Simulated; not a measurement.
# MoS, ωPBEh: a self-consistent calculation at fixed positions

Program: an electronic-structure code (development build), plane waves with its own PAW datasets. The cell is a known structure type with other elements put in, at an estimated volume. It was generated, and needn't be a real material.

## Input

Lengths are in Å, energies in eV and positions fractional. Keys for the starting density, mixing and convergence are left out.

```yaml
crystal:
  lattice:
    - [0.0, 2.515376, 2.515376]
    - [2.515376, 0.0, 2.515376]
    - [2.515376, 2.515376, 0.0]
  atoms:
    - { symbol: Mo, position: [0.0, 0.0, 0.0] }
    - { symbol: S, position: [0.5, 0.5, 0.5] }
kpoints:
  mp_grid: { grid: [4, 4, 4], shift: [0, 0, 0] }
magnetization:
  spin_polarized: false
scf:
  occupations: { method: fermi_dirac }
hamiltonian:
  pseudopotentials: { kind: paw }
  xc: wpbeh
basis:
  ecutwfc: 420
```

## Result

The hybrid ran on the mesh above. Its free energy and density were then corrected to a 6×6×6 mesh, by adding the change that a PBE run showed between the two meshes.

- Free energy: -5858.7231 eV per cell, -2929.3615 eV per atom (its zero depends on the PAW datasets)
- Valence electrons: 20
- k-points at the start of the run: 8
- Spin: not polarised

Electrons near each atom are the smooth valence density's integral over a sphere (radii in Å: Mo 1.40, S 1.32). The spheres may overlap, only waves up to 11 Å⁻¹ are summed, and the values aren't ionic charges.

| Atom | Electrons |
|---|---|
| Mo 1 | 12.62 |
| S 2 | 5.71 |

Long-wave Fourier components of the smooth valence density, as its integral over the cell times exp(-iG·r), in electrons:

| h k l | d, Å | Re | Im |
|---|---|---|---|
| 0 0 1 | 2.905 | 4.97 | 0.00 |
| 0 1 0 | 2.905 | 4.97 | 0.00 |
| 1 0 0 | 2.905 | 4.97 | 0.00 |
| 1 1 1 | 2.905 | 4.97 | 0.00 |
| 0 1 1 | 2.515 | 8.01 | 0.00 |
| 1 0 1 | 2.515 | 8.01 | 0.00 |
| 1 1 0 | 2.515 | 8.01 | 0.00 |
| 0 1 -1 | 1.779 | 3.83 | 0.00 |
| 1 0 -1 | 1.779 | 3.83 | 0.00 |
| 1 1 2 | 1.779 | 3.83 | 0.00 |
| 1 -1 0 | 1.779 | 3.83 | 0.00 |
| 1 2 1 | 1.779 | 3.83 | 0.00 |
| 2 1 1 | 1.779 | 3.83 | 0.00 |
| 0 1 2 | 1.517 | 2.31 | 0.00 |

This state isn't known to be the ground state.
